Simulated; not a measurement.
# O6PtBa2TaIn2ZnTe4, PBE: a self-consistent calculation at fixed positions

Program: an electronic-structure code (development build), plane waves with its own PAW datasets. The cell is a stack of two films. It was generated, and needn't be a real material.

## Input

Lengths are in Å, energies in eV and positions fractional. Keys for the starting density, mixing and convergence are left out.

```yaml
crystal:
  lattice:
    - [6.093797, -0.060606, 0.196941]
    - [0.060606, -5.907902, -0.108568]
    - [0.375363, 0.206927, 11.560501]
  atoms:
    - { symbol: O, position: [0.92537, 0.405307, 0.077512] }
    - { symbol: O, position: [0.145664, 0.154562, 0.253149] }
    - { symbol: O, position: [0.415094, 0.903099, 0.078105] }
    - { symbol: O, position: [0.670697, 0.640374, 0.2572] }
    - { symbol: O, position: [0.714765, 0.187944, 0.279375] }
    - { symbol: O, position: [0.187329, 0.669444, 0.267968] }
    - { symbol: Pt, position: [0.863312, 0.386997, 0.254789] }
    - { symbol: Ba, position: [0.915865, 0.894577, 0.092782] }
    - { symbol: Ba, position: [0.426878, 0.404895, 0.087306] }
    - { symbol: Ta, position: [0.423149, 0.91463, 0.258361] }
    - { symbol: In, position: [0.366047, 0.391119, 0.609695] }
    - { symbol: In, position: [0.399265, 0.87457, 0.872291] }
    - { symbol: Zn, position: [0.905512, 0.88942, 0.621213] }
    - { symbol: Te, position: [0.169236, 0.140165, 0.461916] }
    - { symbol: Te, position: [0.176349, 0.613996, 0.744156] }
    - { symbol: Te, position: [0.648504, 0.619303, 0.462582] }
    - { symbol: Te, position: [0.644447, 0.120912, 0.76438] }
kpoints:
  mp_grid: { grid: [3, 3, 2], shift: [0.0, 0.5, 0.5] }
magnetization:
  spin_polarized: false
scf:
  occupations: { method: fermi_dirac }
  lower_state_search: "off"
hamiltonian:
  pseudopotentials: { kind: paw }
  xc: pbe
basis:
  ecutwfc: 420
```

## Result

- Free energy: -80187.2009 eV per cell, -4716.8942 eV per atom (its zero depends on the PAW datasets)
- Energy extrapolated to zero smearing: -80187.1059 eV per cell
- Valence electrons: 189
- k-points at the start of the run: 9
- Spin: not polarised

Electrons near each atom are the smooth valence density's integral over a sphere (radii in Å: O 0.95, Pt 1.40, Ba 1.40, Ta 1.40, In 1.40, Zn 1.40, Te 1.40). The spheres may overlap, only waves up to 11 Å⁻¹ are summed, and the values aren't ionic charges.

| Atom | Electrons |
|---|---|
| O 1 | 5.52 |
| O 2 | 5.60 |
| O 3 | 5.59 |
| O 4 | 5.74 |
| O 5 | 6.22 |
| O 6 | 5.53 |
| Pt 7 | 18.47 |
| Ba 8 | 7.36 |
| Ba 9 | 7.34 |
| Ta 10 | 11.00 |
| In 11 | 11.90 |
| In 12 | 11.68 |
| Zn 13 | 11.08 |
| Te 14 | 14.13 |
| Te 15 | 14.49 |
| Te 16 | 14.07 |
| Te 17 | 14.29 |

Long-wave Fourier components of the smooth valence density, as its integral over the cell times exp(-iG·r), in electrons:

| h k l | d, Å | Re | Im |
|---|---|---|---|
| 0 0 1 | 11.536 | -15.9 | -20.1 |
| 1 0 0 | 6.083 | -8.57 | -3.58 |
| 0 1 0 | 5.904 | 1.63 | 1.18 |
| 0 0 2 | 5.768 | -35.6 | -12.9 |
| 1 0 1 | 5.532 | 7.97 | -10.2 |
| 0 1 -1 | 5.337 | 18.1 | -3.31 |
| 1 0 -1 | 5.242 | -20.0 | 8.47 |
| 0 1 1 | 5.178 | -2.79 | 15.2 |
| 1 0 2 | 4.329 | -1.74 | -19.2 |
| 1 1 0 | 4.284 | -0.46 | -13.3 |
| 0 1 -2 | 4.205 | 4.24 | -5.54 |
| 1 -1 0 | 4.191 | -11.5 | 2.78 |
| 1 0 -2 | 4.056 | -3.86 | 5.16 |
| 0 1 2 | 4.051 | -1.09 | 10.8 |

This state isn't known to be the ground state.
